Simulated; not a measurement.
# OsCd, PBE: a self-consistent calculation at fixed positions

Program: an electronic-structure code (development build), plane waves with its own PAW datasets. The cell is a known structure type with other elements put in, at an estimated volume. It was generated, and needn't be a real material.

## Input

Lengths are in Å, energies in eV and positions fractional. Keys for the starting density, mixing and convergence are left out.

```yaml
crystal:
  lattice:
    - [3.195301, 0.0, 0.0]
    - [0.0, 3.195301, 0.0]
    - [0.0, 0.0, 3.195301]
  atoms:
    - { symbol: Os, position: [0.0, 0.0, 0.0] }
    - { symbol: Cd, position: [0.5, 0.5, 0.5] }
kpoints:
  mp_grid: { grid: [6, 6, 6], shift: [0.0, 0.0, 0.0] }
magnetization:
  spin_polarized: false
scf:
  occupations: { method: fermi_dirac }
  lower_state_search: "off"
hamiltonian:
  pseudopotentials: { kind: paw }
  xc: pbe
basis:
  ecutwfc: 420
```

## Result

- Free energy: -19636.8942 eV per cell, -9818.4471 eV per atom (its zero depends on the PAW datasets)
- Energy extrapolated to zero smearing: -19636.8353 eV per cell
- Valence electrons: 36
- k-points at the start of the run: 20
- Spin: not polarised

Electrons near each atom are the smooth valence density's integral over a sphere (radii in Å: Os 1.40, Cd 1.40). The spheres may overlap, only waves up to 11 Å⁻¹ are summed, and the values aren't ionic charges.

| Atom | Electrons |
|---|---|
| Os 1 | 14.68 |
| Cd 2 | 19.16 |

Long-wave Fourier components of the smooth valence density, as its integral over the cell times exp(-iG·r), in electrons:

| h k l | d, Å | Re | Im |
|---|---|---|---|
| 0 0 1 | 3.195 | -4.37 | 0.00 |
| 0 1 0 | 3.195 | -4.37 | 0.00 |
| 1 0 0 | 3.195 | -4.37 | 0.00 |
| 0 1 1 | 2.259 | 16.8 | 0.00 |
| 0 1 -1 | 2.259 | 16.8 | 0.00 |
| 1 0 1 | 2.259 | 16.8 | 0.00 |
| 1 0 -1 | 2.259 | 16.8 | 0.00 |
| 1 1 0 | 2.259 | 16.8 | 0.00 |
| 1 -1 0 | 2.259 | 16.8 | 0.00 |
| 1 1 1 | 1.845 | -3.92 | 0.00 |
| 1 1 -1 | 1.845 | -3.92 | 0.00 |
| 1 -1 1 | 1.845 | -3.92 | 0.00 |
| 1 -1 -1 | 1.845 | -3.92 | 0.00 |
| 0 0 2 | 1.598 | 9.71 | 0.00 |

This state isn't known to be the ground state.
